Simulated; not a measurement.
# BaS2Ag2, PBE: a self-consistent calculation at fixed positions

Program: an electronic-structure code (development build), plane waves with its own PAW datasets. The cell is a known structure type with other elements put in, at an estimated volume. It was generated, and needn't be a real material.

## Input

Lengths are in Å, energies in eV and positions fractional. Keys for the starting density, mixing and convergence are left out.

```yaml
crystal:
  lattice:
    - [0.0, 4.119474, 0.0]
    - [4.119474, 0.0, 0.0]
    - [2.059737, 2.059737, -6.722442]
  atoms:
    - { symbol: Ba, position: [0.0, 0.0, 0.0] }
    - { symbol: S, position: [0.3614, 0.3614, 0.2772] }
    - { symbol: S, position: [0.6386, 0.6386, 0.7228] }
    - { symbol: Ag, position: [0.75, 0.25, 0.5] }
    - { symbol: Ag, position: [0.25, 0.75, 0.5] }
kpoints:
  mp_grid: { grid: [5, 5, 3], shift: [0.5, 0.5, 0.5] }
magnetization:
  spin_polarized: false
scf:
  occupations: { method: fermi_dirac }
  lower_state_search: "off"
hamiltonian:
  pseudopotentials: { kind: paw }
  xc: pbe
basis:
  ecutwfc: 420
```

## Result

- Free energy: -22938.6658 eV per cell, -4587.7332 eV per atom (its zero depends on the PAW datasets)
- Energy extrapolated to zero smearing: -22938.6657 eV per cell
- Valence electrons: 60
- k-points at the start of the run: 24
- Spin: not polarised

Electrons near each atom are the smooth valence density's integral over a sphere (radii in Å: Ba 1.40, S 1.32, Ag 1.40). The spheres may overlap, only waves up to 11 Å⁻¹ are summed, and the values aren't ionic charges.

| Atom | Electrons |
|---|---|
| Ba 1 | 7.31 |
| S 2 | 5.39 |
| S 3 | 5.39 |
| Ag 4 | 18.19 |
| Ag 5 | 18.19 |

Long-wave Fourier components of the smooth valence density, as the integral over the cell of the density times exp(-iG·r), in electrons:

| h k l | d, Å | Re | Im |
|---|---|---|---|
| 0 0 1 | 6.722 | -28.8 | 0.00 |
| 0 1 0 | 3.939 | 0.09 | 0.00 |
| 0 1 1 | 3.939 | 0.09 | 0.00 |
| 1 0 0 | 3.939 | 0.09 | 0.00 |
| 1 0 1 | 3.939 | 0.09 | 0.00 |
| 0 0 2 | 3.361 | 25.3 | 0.00 |
| 0 1 2 | 3.033 | 8.05 | 0.00 |
| 0 1 -1 | 3.033 | 8.05 | 0.00 |
| 1 0 2 | 3.033 | 8.05 | 0.00 |
| 1 0 -1 | 3.033 | 8.05 | 0.00 |
| 1 1 1 | 2.913 | -16.5 | 0.00 |
| 1 -1 0 | 2.913 | -16.5 | 0.00 |
| 1 1 0 | 2.673 | 25.2 | 0.00 |
| 1 1 2 | 2.673 | 25.2 | 0.00 |

This state isn't known to be the ground state.
